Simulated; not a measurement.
# Al15P16, PBE: a self-consistent calculation at fixed positions

Program: an electronic-structure code (development build), plane waves with its own PAW datasets. The cell is a crystal's, with a point defect. It was generated, and needn't be a real material.

## Input

Lengths are in Å, energies in eV and positions fractional. Keys for the starting density, mixing and convergence are left out.

```yaml
crystal:
  lattice:
    - [-5.43813281, 5.43813281, 5.43813281]
    - [5.43813281, -5.43813281, 5.43813281]
    - [5.43813281, 5.43813281, -5.43813281]
  atoms:
    - { symbol: Al, position: [0.0, 0.25, 0.75] }
    - { symbol: Al, position: [0.0, 0.5, 0.5] }
    - { symbol: Al, position: [0.0, 0.75, 0.25] }
    - { symbol: Al, position: [0.25, 0.0, 0.75] }
    - { symbol: Al, position: [0.25, 0.25, 0.5] }
    - { symbol: Al, position: [0.25, 0.5, 0.25] }
    - { symbol: Al, position: [0.25, 0.75, 0.0] }
    - { symbol: Al, position: [0.5, 0.0, 0.5] }
    - { symbol: Al, position: [0.5, 0.25, 0.25] }
    - { symbol: Al, position: [0.5, 0.5, 0.0] }
    - { symbol: Al, position: [0.5, 0.75, 0.75] }
    - { symbol: Al, position: [0.75, 0.0, 0.25] }
    - { symbol: Al, position: [0.75, 0.25, 0.0] }
    - { symbol: Al, position: [0.75, 0.5, 0.75] }
    - { symbol: Al, position: [0.75, 0.75, 0.5] }
    - { symbol: P, position: [0.250543709, 0.250543709, 0.250543709], spin: 0.75 }
    - { symbol: P, position: [0.25, 0.5, 0.0] }
    - { symbol: P, position: [0.25, 0.75, 0.75] }
    - { symbol: P, position: [0.25, 0.0, 0.5] }
    - { symbol: P, position: [0.5, 0.25, 0.0] }
    - { symbol: P, position: [0.5, 0.5, 0.75] }
    - { symbol: P, position: [0.5, 0.75, 0.5] }
    - { symbol: P, position: [0.5, 0.0, 0.25] }
    - { symbol: P, position: [0.75, 0.25, 0.75] }
    - { symbol: P, position: [0.75, 0.5, 0.5] }
    - { symbol: P, position: [0.75, 0.75, 0.25] }
    - { symbol: P, position: [0.749456291, 0.0, 0.0], spin: 0.75 }
    - { symbol: P, position: [0.0, 0.25, 0.5] }
    - { symbol: P, position: [0.0, 0.5, 0.25] }
    - { symbol: P, position: [0.0, 0.749456291, 0.0], spin: 0.75 }
    - { symbol: P, position: [0.0, 0.0, 0.749456291], spin: 0.75 }
kpoints:
  mp_grid: { grid: [3, 3, 3], shift: [0.5, 0.5, 0.5] }
magnetization:
  spin_polarized: true
scf:
  occupations: { method: fermi_dirac, width: 0.0168 }
hamiltonian:
  pseudopotentials: { kind: paw }
  xc: pbe
basis:
  ecutwfc: 420
```

## Result

- Free energy: -20168.2447 eV per cell, -650.5885 eV per atom (its zero depends on the PAW datasets)
- Energy extrapolated to zero smearing: -20168.2444 eV per cell
- Valence electrons: 125
- k-points at the start of the run: 4
- Spin: collinear
- Total spin moment of the cell: about 3.0 μB

Electrons near each atom are the smooth valence density's integral over a sphere (radii in Å: Al 1.40, P 1.39). The spheres may overlap, only waves up to 11 Å⁻¹ are summed, and the values aren't ionic charges. The spin moments are the program's own, from other spheres that don't overlap.

| Atom | Electrons | Spin moment, μB |
|---|---|---|
| Al 1 | 2.36 | 0.00 |
| Al 2 | 2.36 | 0.01 |
| Al 3 | 2.36 | 0.00 |
| Al 4 | 2.36 | 0.00 |
| Al 5 | 2.36 | 0.00 |
| Al 6 | 2.36 | 0.00 |
| Al 7 | 2.36 | 0.00 |
| Al 8 | 2.36 | 0.01 |
| Al 9 | 2.36 | 0.00 |
| Al 10 | 2.36 | 0.01 |
| Al 11 | 2.36 | 0.00 |
| Al 12 | 2.36 | 0.00 |
| Al 13 | 2.36 | 0.00 |
| Al 14 | 2.36 | 0.00 |
| Al 15 | 2.36 | 0.00 |
| P 16 | 4.53 | 0.28 |
| P 17 | 4.79 | 0.03 |
| P 18 | 4.79 | 0.03 |
| P 19 | 4.79 | 0.03 |
| P 20 | 4.79 | 0.03 |
| P 21 | 4.79 | 0.03 |
| P 22 | 4.79 | 0.03 |
| P 23 | 4.79 | 0.03 |
| P 24 | 4.79 | 0.03 |
| P 25 | 4.79 | 0.03 |
| P 26 | 4.79 | 0.03 |
| P 27 | 4.53 | 0.28 |
| P 28 | 4.79 | 0.03 |
| P 29 | 4.79 | 0.03 |
| P 30 | 4.53 | 0.28 |
| P 31 | 4.53 | 0.28 |

Long-wave Fourier components of the smooth valence density, as its integral over the cell times exp(-iG·r), in electrons:

| h k l | d, Å | Re | Im |
|---|---|---|---|
| 0 0 1 | 7.691 | -2.32 | 0.00 |
| 0 1 0 | 7.691 | -2.32 | 0.00 |
| 0 1 -1 | 7.691 | -2.32 | 0.00 |
| 1 0 0 | 7.691 | -2.32 | 0.00 |
| 1 0 -1 | 7.691 | -2.32 | 0.00 |
| 1 -1 0 | 7.691 | -2.32 | 0.00 |
| 1 1 -1 | 5.438 | -1.84 | 0.00 |
| 1 -1 1 | 5.438 | -1.84 | 0.00 |
| 1 -1 -1 | 5.438 | -1.84 | 0.00 |
| 0 1 1 | 4.440 | -1.38 | -0.03 |
| 0 1 -2 | 4.440 | -1.38 | -0.03 |
| 0 2 -1 | 4.440 | -1.38 | 0.03 |
| 1 0 1 | 4.440 | -1.38 | -0.03 |
| 1 0 -2 | 4.440 | -1.38 | -0.03 |

This state isn't known to be the ground state.
